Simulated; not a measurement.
# Pt6Nb2, r2SCAN: a self-consistent calculation at fixed positions

Program: an electronic-structure code (development build), plane waves with its own PAW datasets. The cell is a slab in vacuum. It was generated, and needn't be a real material.

## Input

Lengths are in Å, energies in eV and positions fractional. Keys for the starting density, mixing and convergence are left out.

```yaml
crystal:
  lattice:
    - [4.524848, 0.0, 0.0]
    - [-0.006029, 4.815929, 0.0]
    - [0.0, 0.0, 21.33275149]
  atoms:
    - { symbol: Pt, position: [0.510979, 0.350034, 0.39844837] }
    - { symbol: Pt, position: [0.979963, 0.624752, 0.52571953] }
    - { symbol: Pt, position: [0.033947, 0.146933, 0.46894655] }
    - { symbol: Pt, position: [0.020489, 0.217588, 0.58656979] }
    - { symbol: Pt, position: [0.484789, 0.829658, 0.60155163] }
    - { symbol: Pt, position: [0.458682, 0.862974, 0.44935652] }
    - { symbol: Nb, position: [0.019785, 0.719445, 0.40836486] }
    - { symbol: Nb, position: [0.519982, 0.359421, 0.53239935] }
kpoints:
  mp_grid: { grid: [4, 4, 1], shift: [0.5, 0.0, 0.0] }
magnetization:
  spin_polarized: false
scf:
  occupations: { method: fermi_dirac, width: 0.1238 }
  lower_state_search: "off"
hamiltonian:
  pseudopotentials: { kind: paw }
  xc: r2scan
efield:
  axis: 3
  dipole_correction: true
  amplitude: -0.042
basis:
  ecutwfc: 500
```

## Result

- Free energy: -84343.7726 eV per cell, -10542.9716 eV per atom (its zero depends on the PAW datasets)
- Energy extrapolated to zero smearing: -84343.6153 eV per cell
- Valence electrons: 134
- k-points at the start of the run: 8
- Spin: not polarised

Electrons near each atom are the smooth valence density's integral over a sphere (radii in Å: Pt 1.40, Nb 1.40). The spheres may overlap, only waves up to 11 Å⁻¹ are summed, and the values aren't ionic charges.

| Atom | Electrons |
|---|---|
| Pt 1 | 16.99 |
| Pt 2 | 17.44 |
| Pt 3 | 17.51 |
| Pt 4 | 17.22 |
| Pt 5 | 16.81 |
| Pt 6 | 17.50 |
| Nb 7 | 11.63 |
| Nb 8 | 11.44 |

Long-wave Fourier components of the smooth valence density, as the integral over the cell of the density times exp(-iG·r), in electrons:

| h k l | d, Å | Re | Im |
|---|---|---|---|
| 0 0 1 | 21.333 | -119 | -1.28 |
| 0 0 2 | 10.666 | 80.3 | 2.38 |
| 0 0 3 | 7.111 | -33.1 | -3.23 |
| 0 0 4 | 5.333 | -6.32 | 3.89 |
| 0 1 0 | 4.816 | 1.23 | -1.63 |
| 0 1 1 | 4.698 | -2.23 | 5.76 |
| 0 1 -1 | 4.698 | 0.07 | -2.66 |
| 1 0 0 | 4.525 | -0.16 | -7.07 |
| 1 0 1 | 4.426 | -2.91 | 10.7 |
| 1 0 -1 | 4.426 | -1.82 | 1.90 |
| 0 1 2 | 4.389 | 1.16 | -5.67 |
| 0 1 -2 | 4.389 | -0.04 | 3.07 |
| 0 0 5 | 4.267 | 27.5 | -4.36 |
| 1 0 2 | 4.165 | 10.0 | -11.9 |

This state isn't known to be the ground state.
